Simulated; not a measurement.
# Pd4, r2SCAN: a self-consistent calculation at fixed positions

Program: an electronic-structure code (development build), plane waves with its own PAW datasets. The cell is disordered. It was generated, and needn't be a real material.

## Input

Lengths are in Å, energies in eV and positions fractional. Keys for the starting density, mixing and convergence are left out.

```yaml
crystal:
  lattice:
    - [3.863612, -0.430157, -0.34403]
    - [-0.296325, 3.87792, -0.37893]
    - [0.478245, 0.503822, 4.030253]
  atoms:
    - { symbol: Pd, position: [0.719187, 0.460537, 0.701905] }
    - { symbol: Pd, position: [0.148257, 0.019057, 0.762474] }
    - { symbol: Pd, position: [0.160253, 0.400093, 0.255777] }
    - { symbol: Pd, position: [0.589318, 0.958616, 0.31634] }
kpoints:
  mp_grid: { grid: [5, 5, 5], shift: [0.0, 0.5, 0.5] }
magnetization:
  spin_polarized: false
scf:
  occupations: { method: gaussian, width: 0.0727 }
  lower_state_search: "off"
hamiltonian:
  pseudopotentials: { kind: paw }
  xc: r2scan
basis:
  ecutwfc: 500
```

## Result

- Free energy: -27941.4003 eV per cell, -6985.3501 eV per atom (its zero depends on the PAW datasets)
- Energy extrapolated to zero smearing: -27941.3914 eV per cell
- Valence electrons: 72
- k-points at the start of the run: 63
- Spin: not polarised

Electrons near each atom are the smooth valence density's integral over a sphere (radii in Å: Pd 1.40). The spheres may overlap, only waves up to 11 Å⁻¹ are summed, and the values aren't ionic charges.

| Atom | Electrons |
|---|---|
| Pd 1 | 17.48 |
| Pd 2 | 17.52 |
| Pd 3 | 17.52 |
| Pd 4 | 17.48 |

Long-wave Fourier components of the smooth valence density, as its integral over the cell times exp(-iG·r), in electrons:

| h k l | d, Å | Re | Im |
|---|---|---|---|
| 0 0 1 | 4.088 | -9.32 | 0.54 |
| 0 1 0 | 3.846 | 2.47 | -9.51 |
| 1 0 0 | 3.841 | 1.26 | -1.83 |
| 1 -1 0 | 2.994 | 0.18 | 0.07 |
| 0 1 1 | 2.831 | 0.06 | -0.32 |
| 1 0 1 | 2.826 | -0.74 | 1.23 |
| 1 0 -1 | 2.774 | 10.1 | -13.0 |
| 0 1 -1 | 2.772 | 0.03 | -0.10 |
| 1 1 0 | 2.506 | -9.51 | -10.9 |
| 1 -1 -1 | 2.418 | -28.4 | -12.2 |
| 1 -1 1 | 2.414 | 34.8 | 10.4 |
| 1 1 1 | 2.162 | 22.4 | 23.0 |
| 1 1 -1 | 2.112 | -16.3 | -21.2 |
| 0 0 2 | 2.044 | -26.6 | 3.07 |

This state isn't known to be the ground state.
